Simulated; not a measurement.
# O6V4, a composed functional: a self-consistent calculation at fixed positions

Program: an electronic-structure code (development build), plane waves with its own PAW datasets. The cell is strained, with displaced atoms. It was generated, and needn't be a real material.

## Input

Lengths are in Å, energies in eV and positions fractional. Keys for the starting density, mixing and convergence are left out.

```yaml
crystal:
  lattice:
    - [4.25103426, 2.43099587, 0.03070373]
    - [4.27768263, -2.47681274, 0.02443051]
    - [5.4954885, -0.03551007, -4.55218394]
  atoms:
    - { symbol: O, position: [0.23912124, 0.5164525, 0.21865809] }
    - { symbol: O, position: [0.48800325, 0.80761176, 0.26464186] }
    - { symbol: O, position: [0.8139135, 0.49716263, 0.75232463] }
    - { symbol: O, position: [0.49836503, 0.18215175, 0.74415214] }
    - { symbol: O, position: [0.18436108, 0.80703322, 0.75972061] }
    - { symbol: O, position: [0.79977041, 0.21804955, 0.22330408] }
    - { symbol: V, position: [0.78879208, 0.79125985, 0.932692], spin: 2.0 }
    - { symbol: V, position: [0.22818824, 0.22771656, 0.532744], spin: 2.0 }
    - { symbol: V, position: [0.22984004, 0.23705191, 0.03204989], spin: 2.0 }
    - { symbol: V, position: [0.78990082, 0.78104907, 0.45684972], spin: 2.0 }
kpoints:
  mp_grid: { grid: [5, 5, 4], shift: [0.0, 0.5, 0.5] }
magnetization:
  spin_polarized: true
scf:
  occupations: { method: fermi_dirac, width: 0.0339 }
hamiltonian:
  pseudopotentials: { kind: paw }
  xc: { exchange: r2scan, correlation: pbesol }
basis:
  ecutwfc: 500
```

## Result

- Free energy: -15099.0278 eV per cell, -1509.9028 eV per atom (its zero depends on the PAW datasets)
- Energy extrapolated to zero smearing: -15099.0251 eV per cell
- Valence electrons: 88
- k-points at the start of the run: 50
- Spin: collinear
- Total spin moment of the cell: about 1.9 μB

Electrons near each atom are the smooth valence density's integral over a sphere (radii in Å: O 0.95, V 1.40). The spheres may overlap, only waves up to 11 Å⁻¹ are summed, and the values aren't ionic charges. The spin moments are the program's own, from other spheres that don't overlap.

| Atom | Electrons | Spin moment, μB |
|---|---|---|
| O 1 | 5.85 | 0.01 |
| O 2 | 5.74 | 0.03 |
| O 3 | 5.89 | -0.03 |
| O 4 | 5.85 | 0.01 |
| O 5 | 6.50 | -0.01 |
| O 6 | 6.23 | 0.01 |
| V 7 | 14.87 | 0.35 |
| V 8 | 14.67 | 0.53 |
| V 9 | 14.47 | -0.56 |
| V 10 | 14.41 | 0.79 |

Long-wave Fourier components of the smooth valence density, as its integral over the cell times exp(-iG·r), in electrons:

| h k l | d, Å | Re | Im |
|---|---|---|---|
| 0 0 1 | 4.588 | 1.11 | 1.64 |
| 1 1 1 | 4.125 | 0.60 | -1.92 |
| 0 1 1 | 4.056 | -1.90 | 0.21 |
| 1 0 1 | 4.016 | -1.20 | 1.65 |
| 0 1 0 | 3.666 | 3.00 | -0.06 |
| 1 0 0 | 3.648 | 2.93 | -1.01 |
| 1 1 2 | 3.546 | -37.5 | -1.74 |
| 1 1 0 | 2.741 | -24.9 | 3.21 |
| 0 1 2 | 2.652 | -11.4 | 0.05 |
| 1 0 2 | 2.636 | -7.06 | -1.43 |
| 1 2 2 | 2.470 | -10.2 | -0.06 |
| 1 -1 0 | 2.454 | 16.7 | -0.51 |
| 2 1 2 | 2.446 | -11.4 | 0.84 |
| 0 1 -1 | 2.337 | -0.06 | -2.15 |

A later search on this cell and these settings reached a state 1.1 meV per atom lower, so the state above isn't the ground state.
